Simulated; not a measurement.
# B2AgPdMg, r2SCAN: a self-consistent calculation at fixed positions

Program: an electronic-structure code (development build), plane waves with its own PAW datasets. The cell is a stack of two films. It was generated, and needn't be a real material.

## Input

Lengths are in Å, energies in eV and positions fractional. Keys for the starting density, mixing and convergence are left out.

```yaml
crystal:
  lattice:
    - [3.205885, -0.044815, -0.005344]
    - [-0.043124, 2.981614, -0.058211]
    - [-0.011351, -0.12848, 6.748593]
  atoms:
    - { symbol: B, position: [0.051272, 0.608295, 0.326497] }
    - { symbol: B, position: [0.073608, 0.127376, 0.203379] }
    - { symbol: Ag, position: [0.534947, 0.69569, 0.066125] }
    - { symbol: Pd, position: [0.35193, 0.006157, 0.781881] }
    - { symbol: Mg, position: [0.858206, 0.537277, 0.566971] }
kpoints:
  mp_grid: { grid: [6, 6, 3], shift: [0.0, 0.0, 0.0] }
magnetization:
  spin_polarized: false
scf:
  occupations: { method: tetrahedron }
  lower_state_search: "off"
hamiltonian:
  pseudopotentials: { kind: paw }
  xc: r2scan
basis:
  ecutwfc: 500
```

## Result

- Free energy: -16824.1836 eV per cell, -3364.8367 eV per atom (its zero depends on the PAW datasets)
- Valence electrons: 53
- k-points at the start of the run: 56
- Spin: not polarised

Electrons near each atom are the smooth valence density's integral over a sphere (radii in Å: B 1.15, Ag 1.40, Pd 1.40, Mg 1.40). The spheres may overlap, only waves up to 11 Å⁻¹ are summed, and the values aren't ionic charges.

| Atom | Electrons |
|---|---|
| B 1 | 3.24 |
| B 2 | 3.07 |
| Ag 3 | 18.58 |
| Pd 4 | 17.60 |
| Mg 5 | 9.64 |

Long-wave Fourier components of the smooth valence density, as its integral over the cell times exp(-iG·r), in electrons:

| h k l | d, Å | Re | Im |
|---|---|---|---|
| 0 0 1 | 6.745 | 10.3 | 8.05 |
| 0 0 2 | 3.372 | 0.04 | -10.1 |
| 1 0 0 | 3.205 | -12.7 | -2.49 |
| 0 1 0 | 2.979 | 0.39 | 13.0 |
| 1 0 -1 | 2.899 | -23.5 | -1.88 |
| 1 0 1 | 2.890 | -9.81 | -6.58 |
| 0 1 -1 | 2.765 | 1.19 | -1.60 |
| 0 1 1 | 2.687 | 9.19 | 17.2 |
| 1 0 -2 | 2.328 | -8.12 | 9.25 |
| 1 0 2 | 2.318 | 8.03 | 14.4 |
| 0 1 -2 | 2.277 | -21.9 | -1.86 |
| 0 0 3 | 2.248 | -3.41 | -9.99 |
| 1 -1 0 | 2.214 | -2.56 | -4.55 |
| 0 1 2 | 2.191 | -6.70 | 16.8 |

This state isn't known to be the ground state.
